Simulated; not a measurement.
# Ge4Au4Y4, PBE: a self-consistent calculation at fixed positions

Program: an electronic-structure code (development build), plane waves with its own PAW datasets. The cell is disordered. It was generated, and needn't be a real material.

## Input

Lengths are in Å, energies in eV and positions fractional. Keys for the starting density, mixing and convergence are left out.

```yaml
crystal:
  lattice:
    - [6.446332, 0.409379, 1.744518]
    - [-0.792004, 6.934562, 0.081945]
    - [0.326471, 0.527157, 5.655362]
  atoms:
    - { symbol: Ge, position: [0.254477, 0.766592, 0.096004] }
    - { symbol: Ge, position: [0.492121, 0.254445, 0.725844] }
    - { symbol: Ge, position: [0.605477, 0.898627, 0.035816] }
    - { symbol: Ge, position: [0.848347, 0.690224, 0.765174] }
    - { symbol: Au, position: [0.844036, 0.136022, 0.696263] }
    - { symbol: Au, position: [0.87431, 0.766028, 0.206528] }
    - { symbol: Au, position: [0.987004, 0.471701, 0.437544] }
    - { symbol: Au, position: [0.154877, 0.045251, 0.847287] }
    - { symbol: "Y", position: [0.24572, 0.110085, 0.308134] }
    - { symbol: "Y", position: [0.808465, 0.186765, 0.205371] }
    - { symbol: "Y", position: [0.511644, 0.848981, 0.601585] }
    - { symbol: "Y", position: [0.498659, 0.516659, 0.26308] }
kpoints:
  mp_grid: { grid: [3, 3, 4], shift: [0.0, 0.5, 0.5] }
magnetization:
  spin_polarized: false
scf:
  occupations: { method: fermi_dirac }
  lower_state_search: "off"
hamiltonian:
  pseudopotentials: { kind: paw }
  xc: pbe
basis:
  ecutwfc: 420
```

## Result

- Free energy: -85171.9373 eV per cell, -7097.6614 eV per atom (its zero depends on the PAW datasets)
- Energy extrapolated to zero smearing: -85171.8297 eV per cell
- Valence electrons: 176
- k-points at the start of the run: 18
- Spin: not polarised

Electrons near each atom are the smooth valence density's integral over a sphere (radii in Å: Ge 1.40, Au 1.40, Y 1.40). The spheres may overlap, only waves up to 11 Å⁻¹ are summed, and the values aren't ionic charges.

| Atom | Electrons |
|---|---|
| Ge 1 | 13.43 |
| Ge 2 | 13.04 |
| Ge 3 | 13.60 |
| Ge 4 | 12.96 |
| Au 5 | 18.26 |
| Au 6 | 18.23 |
| Au 7 | 18.03 |
| Au 8 | 18.24 |
| Y 9 | 9.06 |
| Y 10 | 9.11 |
| Y 11 | 9.15 |
| Y 12 | 9.05 |

Long-wave Fourier components of the smooth valence density, as the integral over the cell of the density times exp(-iG·r), in electrons:

| h k l | d, Å | Re | Im |
|---|---|---|---|
| 0 1 0 | 6.924 | 26.2 | 9.83 |
| 1 0 0 | 6.318 | 17.4 | 18.2 |
| 0 0 1 | 5.352 | 6.54 | 2.12 |
| 1 0 1 | 4.960 | -14.0 | -10.8 |
| 1 -1 0 | 4.868 | 0.09 | -7.18 |
| 0 1 1 | 4.500 | 47.2 | 41.7 |
| 1 1 0 | 4.489 | -10.7 | -3.76 |
| 1 1 1 | 4.122 | 14.1 | 6.16 |
| 0 1 -1 | 4.011 | 1.79 | 2.34 |
| 1 -1 1 | 3.947 | 16.8 | 1.32 |
| 1 0 -1 | 3.552 | -3.17 | -3.53 |
| 0 2 0 | 3.462 | -15.6 | -13.1 |
| 1 -1 -1 | 3.333 | 4.23 | -9.37 |
| 2 0 1 | 3.219 | -21.2 | -9.30 |

This state isn't known to be the ground state.
